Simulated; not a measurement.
# H2Ba2, a composed functional: a self-consistent calculation at fixed positions

Program: an electronic-structure code (development build), plane waves with its own PAW datasets. The cell is a known structure type with other elements put in, at an estimated volume, with no exact symmetry. It was generated, and needn't be a real material.

## Input

Lengths are in Å, energies in eV and positions fractional. Keys for the starting density, mixing and convergence are left out.

```yaml
crystal:
  lattice:
    - [4.87956134, -0.00250639, 0.02699812]
    - [2.44276426, -5.76929388, 0.07082547]
    - [-0.02191622, 0.03909305, -3.87520545]
  atoms:
    - { symbol: H, position: [0.490728, 0.930971, 0.248437] }
    - { symbol: H, position: [0.469403, 0.074124, 0.754629] }
    - { symbol: Ba, position: [0.834488, 0.351866, 0.216789] }
    - { symbol: Ba, position: [0.126761, 0.738636, 0.761191] }
kpoints:
  mp_grid: { grid: [4, 3, 5], shift: [0.0, 0.0, 0.5] }
magnetization:
  spin_polarized: false
scf:
  occupations: { method: fermi_dirac, width: 0.053 }
  lower_state_search: "off"
hamiltonian:
  pseudopotentials: { kind: paw }
  xc:
    exchange: { pbe: { weight: 1.0, kappa: 1.056, mu: 0.2239 } }
    correlation: pbe
basis:
  ecutwfc: 420
```

## Result

- Free energy: -11947.2985 eV per cell, -2986.8246 eV per atom (its zero depends on the PAW datasets)
- Energy extrapolated to zero smearing: -11947.2846 eV per cell
- Valence electrons: 22
- k-points at the start of the run: 31
- Spin: not polarised

Electrons near each atom are the smooth valence density's integral over a sphere (radii in Å: H 0.66, Ba 1.40). The spheres may overlap, only waves up to 11 Å⁻¹ are summed, and the values aren't ionic charges.

| Atom | Electrons |
|---|---|
| H 1 | 0.53 |
| H 2 | 0.52 |
| Ba 3 | 7.39 |
| Ba 4 | 7.40 |

Long-wave Fourier components of the smooth valence density, as its integral over the cell times exp(-iG·r), in electrons:

| h k l | d, Å | Re | Im |
|---|---|---|---|
| 0 1 0 | 5.767 | -3.01 | 1.37 |
| 1 1 0 | 4.495 | 4.41 | -1.19 |
| 1 0 0 | 4.492 | 5.14 | 0.58 |
| 0 0 1 | 3.874 | 1.38 | 0.08 |
| 0 1 -1 | 3.246 | 5.61 | -2.37 |
| 0 1 1 | 3.187 | -6.34 | 1.57 |
| 1 2 0 | 3.021 | -7.05 | 2.85 |
| 1 -1 0 | 3.019 | -7.37 | -2.80 |
| 1 1 -1 | 2.961 | 6.30 | -1.30 |
| 1 0 -1 | 2.938 | -4.58 | -0.28 |
| 1 0 1 | 2.930 | 5.49 | 1.09 |
| 1 1 1 | 2.909 | -5.38 | 0.40 |
| 0 2 0 | 2.884 | -3.35 | 2.61 |
| 2 1 0 | 2.440 | 5.42 | 0.06 |

This state isn't known to be the ground state.
